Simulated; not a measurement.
# YCsS2, r2SCAN: a self-consistent calculation at fixed positions

Program: an electronic-structure code (development build), plane waves with its own PAW datasets. The cell is a known structure type with other elements put in, then strained and with its atoms displaced. It was generated, and needn't be a real material.

## Input

Lengths are in Å, energies in eV and positions fractional. Keys for the starting density, mixing and convergence are left out.

```yaml
crystal:
  lattice:
    - [4.084788, 0.015611, 0.020479]
    - [-2.028875, 3.534768, 0.022361]
    - [0.028134, -2.293431, 7.502147]
  atoms:
    - { symbol: "Y", position: [0.539856, 0.097173, 0.541379] }
    - { symbol: Cs, position: [0.004853, 0.953721, 0.962173] }
    - { symbol: S, position: [0.170458, 0.336117, 0.704992] }
    - { symbol: S, position: [0.694788, 0.517109, 0.28579] }
kpoints:
  mp_grid: { grid: [5, 5, 3], shift: [0.0, 0.0, 0.0] }
magnetization:
  spin_polarized: false
scf:
  occupations: { method: fermi_dirac }
  lower_state_search: "off"
hamiltonian:
  pseudopotentials: { kind: paw }
  xc: r2scan
basis:
  ecutwfc: 500
```

## Result

- Free energy: -11363.2114 eV per cell, -2840.8029 eV per atom (its zero depends on the PAW datasets)
- Energy extrapolated to zero smearing: -11363.2114 eV per cell
- Valence electrons: 32
- k-points at the start of the run: 38
- Spin: not polarised

Electrons near each atom are the smooth valence density's integral over a sphere (radii in Å: Y 1.40, Cs 1.40, S 1.32). The spheres may overlap, only waves up to 11 Å⁻¹ are summed, and the values aren't ionic charges.

| Atom | Electrons |
|---|---|
| Y 1 | 8.92 |
| Cs 2 | 6.79 |
| S 3 | 5.68 |
| S 4 | 5.27 |

Long-wave Fourier components of the smooth valence density, as its integral over the cell times exp(-iG·r), in electrons:

| h k l | d, Å | Re | Im |
|---|---|---|---|
| 0 0 1 | 7.523 | -4.68 | 3.89 |
| 0 0 2 | 3.761 | 2.98 | -1.59 |
| 1 0 0 | 3.517 | -1.43 | 1.58 |
| 0 1 -1 | 3.490 | -3.75 | 1.51 |
| 1 -1 0 | 3.485 | 1.32 | -3.46 |
| 0 1 0 | 3.397 | 3.51 | -4.86 |
| 1 0 -1 | 3.369 | 3.56 | -3.40 |
| 1 -1 1 | 3.366 | 3.20 | 0.38 |
| 1 0 1 | 3.029 | 12.3 | 0.37 |
| 1 -1 -1 | 2.991 | 10.6 | 1.07 |
| 0 1 -2 | 2.976 | 13.0 | 1.17 |
| 0 1 1 | 2.812 | 2.22 | 6.74 |
| 1 -1 2 | 2.778 | -2.11 | 1.07 |
| 1 0 -2 | 2.767 | -0.61 | -1.67 |

This state isn't known to be the ground state.
